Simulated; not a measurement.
# Eu2Cr2O8, PBE: a self-consistent calculation at fixed positions

Program: an electronic-structure code (development build), plane waves with its own PAW datasets. The cell matches entry 1008135 of the Crystallography Open Database, at 0.970 times its volume per atom.

## Input

Lengths are in Å, energies in eV and positions fractional. Keys for the starting density, mixing and convergence are left out.

```yaml
crystal:
  lattice:
    - [-3.575272, 3.575272, 3.133251]
    - [3.575272, -3.575272, 3.133251]
    - [3.575272, 3.575272, -3.133251]
  atoms:
    - { symbol: Eu, position: [0.0, 0.0, 0.0] }
    - { symbol: Eu, position: [0.75, 0.25, 0.5] }
    - { symbol: Cr, position: [0.5, 0.5, 0.0] }
    - { symbol: Cr, position: [0.25, 0.75, 0.5] }
    - { symbol: O, position: [0.514, 0.332, 0.182] }
    - { symbol: O, position: [0.082, 0.4, 0.318] }
    - { symbol: O, position: [0.15, 0.332, 0.818] }
    - { symbol: O, position: [0.082, 0.764, 0.682] }
    - { symbol: O, position: [0.236, 0.918, 0.318] }
    - { symbol: O, position: [0.668, 0.486, 0.818] }
    - { symbol: O, position: [0.6, 0.918, 0.682] }
    - { symbol: O, position: [0.668, 0.85, 0.182] }
kpoints:
  mp_grid: { grid: [4, 4, 4], shift: [0.0, 0.0, 0.0] }
magnetization:
  spin_polarized: false
scf:
  occupations: { method: fermi_dirac }
  lower_state_search: "off"
hamiltonian:
  pseudopotentials: { kind: paw }
  xc: pbe
basis:
  ecutwfc: 420
```

## Result

- Free energy: -28825.4985 eV per cell, -2402.1249 eV per atom (its zero depends on the PAW datasets)
- Energy extrapolated to zero smearing: -28824.6947 eV per cell
- Valence electrons: 110
- k-points at the start of the run: 13
- Spin: not polarised

Electrons near each atom are the smooth valence density's integral over a sphere (radii in Å: Eu 1.40, Cr 1.40, O 0.95). The spheres may overlap, only waves up to 11 Å⁻¹ are summed, and the values aren't ionic charges.

| Atom | Electrons |
|---|---|
| Eu 1 | 14.82 |
| Eu 2 | 14.82 |
| Cr 3 | 16.49 |
| Cr 4 | 16.49 |
| O 5 | 5.74 |
| O 6 | 5.74 |
| O 7 | 5.74 |
| O 8 | 5.74 |
| O 9 | 5.74 |
| O 10 | 5.74 |
| O 11 | 5.74 |
| O 12 | 5.74 |

Long-wave Fourier components of the smooth valence density, as its integral over the cell times exp(-iG·r), in electrons:

| h k l | d, Å | Re | Im |
|---|---|---|---|
| 0 1 0 | 4.713 | -0.51 | 0.51 |
| 0 1 -1 | 4.713 | -0.51 | -0.51 |
| 1 0 0 | 4.713 | -0.51 | -0.51 |
| 1 0 -1 | 4.713 | -0.51 | 0.51 |
| 1 -1 1 | 3.575 | 49.0 | 0.00 |
| 1 -1 -1 | 3.575 | 49.0 | 0.00 |
| 2 -1 0 | 2.848 | -6.73 | 6.73 |
| 0 1 1 | 2.848 | -6.73 | -6.73 |
| 0 1 -2 | 2.848 | -6.73 | 6.73 |
| 1 0 1 | 2.848 | -6.73 | 6.73 |
| 1 0 -2 | 2.848 | -6.73 | -6.73 |
| 1 -2 0 | 2.848 | -6.73 | 6.73 |
| 1 -2 1 | 2.848 | -6.73 | -6.73 |
| 2 -1 -1 | 2.848 | -6.73 | -6.73 |

This state isn't known to be the ground state.
